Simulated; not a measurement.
# O3, PBE: a self-consistent calculation at fixed positions

Program: an electronic-structure code (development build), plane waves with its own PAW datasets. The cell is a crystal's, with a point defect. It was generated, and needn't be a real material.

## Input

Lengths are in Å, energies in eV and positions fractional. Keys for the starting density, mixing and convergence are left out.

```yaml
crystal:
  lattice:
    - [3.633245, 0.012849, -0.007152]
    - [0.012849, 3.634848, -0.003721]
    - [-0.007152, -0.003721, 3.626871]
  atoms:
    - { symbol: O, position: [0.512955, 0.999669, 0.998095] }
    - { symbol: O, position: [0.979602, 0.494879, 0.026416] }
    - { symbol: O, position: [0.009681, 0.962315, 0.505392] }
kpoints:
  mp_grid: { grid: [5, 5, 5], shift: [0.5, 0.0, 0.0] }
magnetization:
  spin_polarized: true
scf:
  occupations: { method: fermi_dirac }
hamiltonian:
  pseudopotentials: { kind: paw }
  xc: pbe
basis:
  ecutwfc: 420
```

## Result

- Free energy: -1687.4650 eV per cell, -562.4883 eV per atom (its zero depends on the PAW datasets)
- Energy extrapolated to zero smearing: -1687.4351 eV per cell
- Valence electrons: 18
- k-points at the start of the run: 63
- Spin: collinear
- Total spin moment of the cell: about 6.0 μB

Electrons near each atom are the smooth valence density's integral over a sphere (radii in Å: O 0.95). The spheres may overlap, only waves up to 11 Å⁻¹ are summed, and the values aren't ionic charges. The spin moments are the program's own, from other spheres that don't overlap.

| Atom | Electrons | Spin moment, μB |
|---|---|---|
| O 1 | 5.01 | 1.93 |
| O 2 | 5.02 | 1.92 |
| O 3 | 5.02 | 1.92 |

Long-wave Fourier components of the smooth valence density, as its integral over the cell times exp(-iG·r), in electrons:

| h k l | d, Å | Re | Im |
|---|---|---|---|
| 0 1 0 | 3.635 | 4.53 | 0.95 |
| 1 0 0 | 3.633 | 4.64 | 0.69 |
| 0 0 1 | 3.627 | 4.60 | -0.56 |
| 1 1 0 | 2.579 | -3.71 | 0.35 |
| 1 0 -1 | 2.572 | -3.84 | 1.52 |
| 0 1 -1 | 2.570 | -3.49 | -1.75 |
| 0 1 1 | 2.565 | -3.57 | -0.20 |
| 1 0 1 | 2.562 | -3.67 | 0.47 |
| 1 -1 0 | 2.561 | -3.81 | -1.13 |
| 1 1 -1 | 2.106 | -8.82 | -1.32 |
| 1 1 1 | 2.098 | -8.95 | -0.20 |
| 1 -1 -1 | 2.093 | -8.76 | 0.29 |
| 1 -1 1 | 2.091 | -8.79 | 1.40 |
| 0 2 0 | 1.817 | 7.11 | 1.29 |

This state isn't known to be the ground state.
